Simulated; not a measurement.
# F6Rb2Th, PBE: a self-consistent calculation at fixed positions

Program: an electronic-structure code (development build), plane waves with its own PAW datasets. The cell matches entry 2310863 of the Crystallography Open Database, at 0.987 times its volume per atom.

## Input

Lengths are in Å, energies in eV and positions fractional. Keys for the starting density, mixing and convergence are left out.

```yaml
crystal:
  lattice:
    - [3.409791, 5.905927, 0.0]
    - [-3.409791, 5.905927, 0.0]
    - [0.0, 0.0, 3.812992]
  atoms:
    - { symbol: F, position: [0.22, 0.78, 0.5] }
    - { symbol: F, position: [0.78, 0.0, 0.5] }
    - { symbol: F, position: [0.0, 0.22, 0.5] }
    - { symbol: Rb, position: [0.3333, 0.3334, 0.5] }
    - { symbol: Rb, position: [0.6667, 0.6666, 0.5] }
    - { symbol: F, position: [0.64, 0.36, 0.0] }
    - { symbol: F, position: [0.36, 0.0, 0.0] }
    - { symbol: F, position: [0.0, 0.64, 0.0] }
    - { symbol: Th, position: [0.0, 0.0, 0.0] }
kpoints:
  mp_grid: { grid: [3, 3, 5], shift: [0.0, 0.0, 0.5] }
magnetization:
  spin_polarized: false
scf:
  occupations: { method: fermi_dirac }
  lower_state_search: "off"
hamiltonian:
  pseudopotentials: { kind: paw }
  xc: pbe
basis:
  ecutwfc: 420
```

## Result

- Free energy: -24633.7725 eV per cell, -2737.0858 eV per atom (its zero depends on the PAW datasets)
- Energy extrapolated to zero smearing: -24633.7725 eV per cell
- Valence electrons: 72
- k-points at the start of the run: 12
- Spin: not polarised

Electrons near each atom are the smooth valence density's integral over a sphere (radii in Å: F 0.96, Rb 1.40, Th 1.40). The spheres may overlap, only waves up to 11 Å⁻¹ are summed, and the values aren't ionic charges.

| Atom | Electrons |
|---|---|
| F 1 | 6.73 |
| F 2 | 6.73 |
| F 3 | 6.73 |
| Rb 4 | 7.49 |
| Rb 5 | 7.49 |
| F 6 | 6.68 |
| F 7 | 6.68 |
| F 8 | 6.68 |
| Th 9 | 8.39 |

Long-wave Fourier components of the smooth valence density, as its integral over the cell times exp(-iG·r), in electrons:

| h k l | d, Å | Re | Im |
|---|---|---|---|
| 0 1 0 | 5.906 | 8.58 | 0.00 |
| 1 0 0 | 5.906 | 8.59 | 0.00 |
| 1 1 0 | 5.906 | 8.59 | 0.00 |
| 0 0 1 | 3.813 | -5.22 | 0.00 |
| 1 2 0 | 3.410 | 2.68 | -5.64 |
| 1 -1 0 | 3.410 | 2.68 | -5.64 |
| 2 1 0 | 3.410 | 2.68 | 5.64 |
| 0 1 1 | 3.203 | -0.55 | 0.00 |
| 0 1 -1 | 3.203 | -0.55 | 0.00 |
| 1 0 1 | 3.203 | -0.56 | 0.00 |
| 1 0 -1 | 3.203 | -0.56 | 0.00 |
| 1 1 1 | 3.203 | -0.56 | 0.00 |
| 1 1 -1 | 3.203 | -0.56 | 0.00 |
| 0 2 0 | 2.953 | -1.62 | 0.00 |

This state isn't known to be the ground state.
